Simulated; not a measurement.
# Pd4Sr2, a composed functional: a self-consistent calculation at fixed positions

Program: an electronic-structure code (development build), plane waves with its own PAW datasets. The cell matches entry 1523821 of the Crystallography Open Database, at 0.987 times its volume per atom.

## Input

Lengths are in Å, energies in eV and positions fractional. Keys for the starting density, mixing and convergence are left out.

```yaml
crystal:
  lattice:
    - [0.0, 3.883349, 3.883349]
    - [3.883349, 0.0, 3.883349]
    - [3.883349, 3.883349, 0.0]
  atoms:
    - { symbol: Pd, position: [0.625, 0.625, 0.625] }
    - { symbol: Pd, position: [0.125, 0.625, 0.625] }
    - { symbol: Pd, position: [0.625, 0.625, 0.125] }
    - { symbol: Pd, position: [0.625, 0.125, 0.625] }
    - { symbol: Sr, position: [0.0, 0.0, 0.0] }
    - { symbol: Sr, position: [0.25, 0.25, 0.25] }
kpoints:
  mp_grid: { grid: [2, 2, 2], shift: [0, 0, 0] }
magnetization:
  spin_polarized: false
scf:
  occupations: { method: fermi_dirac }
hamiltonian:
  pseudopotentials: { kind: paw }
  xc: { exchange: pbe, correlation: pbe, exx: { coeff: 0.078 } }
basis:
  ecutwfc: 420
```

## Result

The hybrid ran on the mesh above. Its free energy and density were then corrected to a 4×4×4 mesh, by adding the change that a PBE run showed between the two meshes.

- Free energy: -34987.5173 eV per cell, -5831.2529 eV per atom (its zero depends on the PAW datasets)
- Valence electrons: 92
- k-points at the start of the run: 3
- Spin: not polarised

Electrons near each atom are the smooth valence density's integral over a sphere (radii in Å: Pd 1.40, Sr 1.40). The spheres may overlap, only waves up to 11 Å⁻¹ are summed, and the values aren't ionic charges.

| Atom | Electrons |
|---|---|
| Pd 1 | 17.37 |
| Pd 2 | 17.37 |
| Pd 3 | 17.37 |
| Pd 4 | 17.37 |
| Sr 5 | 8.15 |
| Sr 6 | 8.15 |

Long-wave Fourier components of the smooth valence density, as its integral over the cell times exp(-iG·r), in electrons:

| h k l | d, Å | Re | Im |
|---|---|---|---|
| 1 1 1 | 4.484 | -14.1 | -14.1 |
| 0 0 1 | 4.484 | -14.1 | 14.1 |
| 0 1 0 | 4.484 | -14.1 | 14.1 |
| 1 0 0 | 4.484 | -14.1 | 14.1 |
| 1 1 2 | 2.746 | 8.16 | 0.00 |
| 1 2 1 | 2.746 | 8.16 | 0.00 |
| 1 -1 0 | 2.746 | 8.16 | 0.00 |
| 2 1 1 | 2.746 | 8.16 | 0.00 |
| 0 1 -1 | 2.746 | 8.16 | 0.00 |
| 1 0 -1 | 2.746 | 8.16 | 0.00 |
| 0 1 2 | 2.342 | 16.2 | 16.2 |
| 0 2 1 | 2.342 | 16.2 | 16.2 |
| 1 0 2 | 2.342 | 16.2 | 16.2 |
| 1 2 0 | 2.342 | 16.2 | 16.2 |

This state isn't known to be the ground state.
